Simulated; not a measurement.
# Au4Lu4Pb2, HSE06: a self-consistent calculation at fixed positions

Program: an electronic-structure code (development build), plane waves with its own PAW datasets. The cell is a known structure type with other elements put in, then strained and with its atoms displaced. It was generated, and needn't be a real material.

## Input

Lengths are in Å, energies in eV and positions fractional. Keys for the starting density, mixing and convergence are left out.

```yaml
crystal:
  lattice:
    - [7.879925, -0.040198, -0.028943]
    - [-0.040198, 7.90715, -0.035282]
    - [-0.013393, -0.016327, 3.648843]
  atoms:
    - { symbol: Au, position: [0.365797, 0.870536, 0.995504] }
    - { symbol: Au, position: [0.137945, 0.370916, 0.991789] }
    - { symbol: Au, position: [0.628979, 0.140169, 0.030083] }
    - { symbol: Au, position: [0.864025, 0.618302, 0.990738] }
    - { symbol: Lu, position: [0.161723, 0.672358, 0.479104] }
    - { symbol: Lu, position: [0.325009, 0.173318, 0.515169] }
    - { symbol: Lu, position: [0.834129, 0.327882, 0.531775] }
    - { symbol: Lu, position: [0.644023, 0.824761, 0.499401] }
    - { symbol: Pb, position: [0.005903, 0.017872, 0.996332] }
    - { symbol: Pb, position: [0.508401, 0.498768, 0.032066] }
kpoints:
  mp_grid: { grid: [1, 1, 3], shift: [0, 0, 0] }
magnetization:
  spin_polarized: false
scf:
  occupations: { method: fermi_dirac }
hamiltonian:
  pseudopotentials: { kind: paw }
  xc: hse06
basis:
  ecutwfc: 420
```

## Result

The hybrid ran on the mesh above. Its free energy and density were then corrected to a 3×3×5 mesh, by adding the change that a PBE run showed between the two meshes.

- Free energy: -135365.5784 eV per cell, -13536.5578 eV per atom (its zero depends on the PAW datasets)
- Valence electrons: 204
- k-points at the start of the run: 2
- Spin: not polarised

Electrons near each atom are the smooth valence density's integral over a sphere (radii in Å: Au 1.40, Lu 1.40, Pb 1.40). The spheres may overlap, only waves up to 11 Å⁻¹ are summed, and the values aren't ionic charges.

| Atom | Electrons |
|---|---|
| Au 1 | 18.04 |
| Au 2 | 18.05 |
| Au 3 | 18.01 |
| Au 4 | 18.01 |
| Lu 5 | 22.79 |
| Lu 6 | 22.84 |
| Lu 7 | 22.85 |
| Lu 8 | 22.79 |
| Pb 9 | 12.07 |
| Pb 10 | 12.08 |

Long-wave Fourier components of the smooth valence density, as its integral over the cell times exp(-iG·r), in electrons:

| h k l | d, Å | Re | Im |
|---|---|---|---|
| 0 1 0 | 7.907 | -2.39 | -3.01 |
| 1 0 0 | 7.880 | -1.82 | -2.47 |
| 1 -1 0 | 5.610 | -29.7 | -0.16 |
| 1 1 0 | 5.553 | -27.5 | -7.40 |
| 0 2 0 | 3.953 | -29.0 | -1.92 |
| 2 0 0 | 3.940 | -22.2 | -5.31 |
| 0 0 1 | 3.649 | -3.29 | 0.76 |
| 1 -2 0 | 3.548 | 15.6 | 5.68 |
| 2 -1 0 | 3.541 | -17.7 | -6.03 |
| 1 2 0 | 3.519 | -9.22 | -3.72 |
| 2 1 0 | 3.512 | 22.6 | 4.49 |
| 0 1 -1 | 3.324 | -5.81 | -2.12 |
| 1 0 -1 | 3.320 | 2.11 | -2.66 |
| 0 1 1 | 3.302 | 3.63 | -2.60 |

This state isn't known to be the ground state.
